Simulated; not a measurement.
# Ba2YCu3O7, PBEsol +U: a self-consistent calculation at fixed positions

Program: an electronic-structure code (development build), plane waves with its own PAW datasets. The cell matches entry 1001457 of the Crystallography Open Database, at 0.967 times its volume per atom.

## Input

Lengths are in Å, energies in eV and positions fractional. Keys for the starting density, mixing and convergence are left out.

```yaml
crystal:
  lattice:
    - [3.77753933, 0.0, 0.0]
    - [0.0, 3.84131237, 0.0]
    - [0.0, 0.0, 11.54410719]
  atoms:
    - { symbol: Ba, position: [0.5, 0.5, 0.1841] }
    - { symbol: Ba, position: [0.5, 0.5, 0.8159] }
    - { symbol: "Y", position: [0.5, 0.5, 0.5] }
    - { symbol: Cu, position: [0.0, 0.0, 0.0], spin: 1.0 }
    - { symbol: Cu, position: [0.0, 0.0, 0.3549], spin: 1.0 }
    - { symbol: Cu, position: [0.0, 0.0, 0.6451], spin: -1.0 }
    - { symbol: O, position: [0.0, 0.0, 0.1581] }
    - { symbol: O, position: [0.0, 0.0, 0.8419] }
    - { symbol: O, position: [0.5, 0.0, 0.3779] }
    - { symbol: O, position: [0.5, 0.0, 0.6221] }
    - { symbol: O, position: [0.0, 0.5, 0.3777] }
    - { symbol: O, position: [0.0, 0.5, 0.6223] }
    - { symbol: O, position: [0.0, 0.5, 0.0] }
kpoints:
  mp_grid: { grid: [5, 5, 2], shift: [0.5, 0.0, 0.0] }
magnetization:
  spin_polarized: true
scf:
  occupations: { method: fermi_dirac, width: 0.0222 }
hamiltonian:
  pseudopotentials: { kind: paw }
  xc: pbesol
  hubbard:
    projectors: all-electron-ortho-atomic
    sites: [{ species: Cu, l: d, u_eff: 4.88 }]
basis:
  ecutwfc: 420
```

## Result

- Free energy: -39215.8338 eV per cell, -3016.6026 eV per atom (its zero depends on the PAW datasets)
- Energy extrapolated to zero smearing: -39215.8299 eV per cell
- Valence electrons: 130
- k-points at the start of the run: 18
- Spin: collinear
- Total spin moment of the cell: about 0.2 μB

Electrons near each atom are the smooth valence density's integral over a sphere (radii in Å: Ba 1.40, Y 1.40, Cu 1.40, O 0.95). The spheres may overlap, only waves up to 11 Å⁻¹ are summed, and the values aren't ionic charges. The spin moments are the program's own, from other spheres that don't overlap.

| Atom | Electrons | Spin moment, μB |
|---|---|---|
| Ba 1 | 7.40 | 0.00 |
| Ba 2 | 7.40 | 0.00 |
| Y 3 | 9.07 | 0.00 |
| Cu 4 | 19.61 | 0.00 |
| Cu 5 | 19.34 | 0.06 |
| Cu 6 | 19.34 | -0.05 |
| O 7 | 5.62 | 0.04 |
| O 8 | 5.62 | 0.04 |
| O 9 | 5.67 | 0.01 |
| O 10 | 5.67 | -0.01 |
| O 11 | 5.67 | 0.01 |
| O 12 | 5.67 | -0.01 |
| O 13 | 5.58 | 0.03 |

Long-wave Fourier components of the smooth valence density, as its integral over the cell times exp(-iG·r), in electrons:

| h k l | d, Å | Re | Im |
|---|---|---|---|
| 0 0 1 | 11.544 | -11.7 | 0.00 |
| 0 0 2 | 5.772 | 9.32 | 0.00 |
| 0 0 3 | 3.848 | 37.2 | 0.00 |
| 0 1 0 | 3.841 | 35.9 | 0.00 |
| 1 0 0 | 3.777 | 46.1 | 0.00 |
| 0 1 1 | 3.645 | -0.48 | 0.00 |
| 0 1 -1 | 3.645 | -0.48 | 0.00 |
| 1 0 1 | 3.590 | 9.55 | 0.00 |
| 1 0 -1 | 3.590 | 9.55 | 0.00 |
| 0 1 2 | 3.198 | -1.48 | 0.00 |
| 0 1 -2 | 3.198 | -1.48 | 0.00 |
| 1 0 2 | 3.161 | 7.76 | 0.00 |
| 1 0 -2 | 3.161 | 7.76 | 0.00 |
| 0 0 4 | 2.886 | -25.2 | 0.00 |

This state isn't known to be the ground state.
